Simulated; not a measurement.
# ZrCl6Cs2, a composed functional: a self-consistent calculation at fixed positions

Program: an electronic-structure code (development build), plane waves with its own PAW datasets. The cell is a known structure type with other elements put in, then strained and with its atoms displaced. It was generated, and needn't be a real material.

## Input

Lengths are in Å, energies in eV and positions fractional. Keys for the starting density, mixing and convergence are left out.

```yaml
crystal:
  lattice:
    - [3.809028, 6.367916, -0.157468]
    - [-3.820991, 6.374823, 0.017533]
    - [-0.136779, -0.063146, 5.745027]
  atoms:
    - { symbol: Zr, position: [0.975231, 0.00118, 0.986113] }
    - { symbol: Cl, position: [0.169884, 0.663648, 0.200043] }
    - { symbol: Cl, position: [0.182539, 0.11141, 0.234459] }
    - { symbol: Cl, position: [0.685163, 0.166544, 0.191639] }
    - { symbol: Cl, position: [0.850243, 0.336619, 0.796713] }
    - { symbol: Cl, position: [0.323368, 0.79545, 0.812667] }
    - { symbol: Cl, position: [0.823442, 0.837815, 0.801888] }
    - { symbol: Cs, position: [0.329324, 0.328728, 0.701367] }
    - { symbol: Cs, position: [0.690788, 0.65396, 0.321712] }
kpoints:
  mp_grid: { grid: [3, 3, 3], shift: [0.0, 0.5, 0.5] }
magnetization:
  spin_polarized: false
scf:
  occupations: { method: fermi_dirac, width: 0.0309 }
  lower_state_search: "off"
hamiltonian:
  pseudopotentials: { kind: paw }
  xc: { exchange: { rpbe: 0.3, rpw86: 0.7 }, correlation: pbesol }
basis:
  ecutwfc: 420
```

## Result

- Free energy: -22249.3943 eV per cell, -2472.1549 eV per atom (its zero depends on the PAW datasets)
- Energy extrapolated to zero smearing: -22249.3943 eV per cell
- Valence electrons: 72
- k-points at the start of the run: 14
- Spin: not polarised

Electrons near each atom are the smooth valence density's integral over a sphere (radii in Å: Zr 1.40, Cl 1.28, Cs 1.40). The spheres may overlap, only waves up to 11 Å⁻¹ are summed, and the values aren't ionic charges.

| Atom | Electrons |
|---|---|
| Zr 1 | 10.20 |
| Cl 2 | 6.27 |
| Cl 3 | 6.27 |
| Cl 4 | 6.32 |
| Cl 5 | 6.27 |
| Cl 6 | 6.26 |
| Cl 7 | 6.35 |
| Cs 8 | 6.67 |
| Cs 9 | 6.67 |

Long-wave Fourier components of the smooth valence density, as the integral over the cell of the density times exp(-iG·r), in electrons:

| h k l | d, Å | Re | Im |
|---|---|---|---|
| 0 1 0 | 6.550 | 9.07 | 1.46 |
| 1 0 0 | 6.534 | 10.6 | 1.31 |
| 1 1 0 | 6.370 | 10.8 | 1.11 |
| 0 0 1 | 5.739 | 15.0 | 0.78 |
| 1 0 -1 | 4.426 | 10.6 | 0.98 |
| 0 1 1 | 4.380 | 11.5 | -0.54 |
| 1 1 -1 | 4.311 | 13.9 | 3.22 |
| 0 1 -1 | 4.256 | 10.6 | 2.30 |
| 1 1 1 | 4.218 | 11.4 | 2.32 |
| 1 0 1 | 4.206 | 9.89 | 1.56 |
| 1 -1 0 | 3.812 | 6.11 | 0.54 |
| 1 2 0 | 3.714 | 6.57 | 1.24 |
| 2 1 0 | 3.706 | 6.43 | -1.22 |
| 0 2 0 | 3.275 | -7.01 | -2.10 |

This state isn't known to be the ground state.
